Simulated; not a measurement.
# CrS2Li, PBE0: a self-consistent calculation at fixed positions

Program: an electronic-structure code (development build), plane waves with its own PAW datasets. The cell is strained, with displaced atoms. It was generated, and needn't be a real material.

## Input

Lengths are in Å, energies in eV and positions fractional. Keys for the starting density, mixing and convergence are left out.

```yaml
crystal:
  lattice:
    - [1.68409, 2.947762, -0.021913]
    - [-1.732907, 2.975947, 0.022727]
    - [-0.077758, 0.000819, 5.896727]
  atoms:
    - { symbol: Cr, position: [0.015583, 0.961821, 0.009033], spin: 3.0 }
    - { symbol: S, position: [0.36595, 0.319014, 0.259879] }
    - { symbol: S, position: [0.592754, 0.712894, 0.788537] }
    - { symbol: Li, position: [0.067559, 0.997801, 0.518807] }
kpoints:
  mp_grid: { grid: [6, 6, 3], shift: [0, 0, 0] }
magnetization:
  spin_polarized: true
scf:
  occupations: { method: fermi_dirac }
hamiltonian:
  pseudopotentials: { kind: paw }
  xc: pbe0
basis:
  ecutwfc: 420
```

## Result

- Free energy: -5391.6102 eV per cell, -1347.9025 eV per atom (its zero depends on the PAW datasets)
- Energy extrapolated to zero smearing: -5391.6102 eV per cell
- Valence electrons: 29
- k-points at the start of the run: 56
- Spin: collinear
- Total spin moment of the cell: about 3.0 μB

Electrons near each atom are the smooth valence density's integral over a sphere (radii in Å: Cr 1.40, S 1.32, Li 1.40). The spheres may overlap, only waves up to 11 Å⁻¹ are summed, and the values aren't ionic charges. The spin moments are the program's own, from other spheres that don't overlap.

| Atom | Electrons | Spin moment, μB |
|---|---|---|
| Cr 1 | 13.47 | 2.64 |
| S 2 | 5.47 | -0.06 |
| S 3 | 5.61 | -0.05 |
| Li 4 | 3.07 | 0.00 |

Long-wave Fourier components of the smooth valence density, as the integral over the cell of the density times exp(-iG·r), in electrons:

| h k l | d, Å | Re | Im |
|---|---|---|---|
| 0 0 1 | 5.895 | 10.7 | -0.56 |
| 0 1 0 | 2.980 | 9.16 | 2.42 |
| 1 1 0 | 2.962 | 8.92 | 0.48 |
| 0 0 2 | 2.948 | 6.06 | 0.07 |
| 1 0 0 | 2.938 | 6.91 | -2.19 |
| 0 1 1 | 2.685 | 2.67 | 2.85 |
| 1 0 -1 | 2.654 | 9.19 | 0.89 |
| 1 1 -1 | 2.646 | 2.77 | 1.48 |
| 1 1 1 | 2.646 | 10.7 | 1.18 |
| 0 1 -1 | 2.636 | 10.2 | 2.46 |
| 1 0 1 | 2.606 | 3.99 | -0.39 |
| 0 1 2 | 2.120 | 8.70 | 0.47 |
| 1 0 -2 | 2.105 | 9.99 | 0.51 |
| 1 1 -2 | 2.089 | 8.50 | 1.62 |

This state isn't known to be the ground state. A hybrid can settle in a wrong state on a partly filled d or f shell, so these values are doubtful.
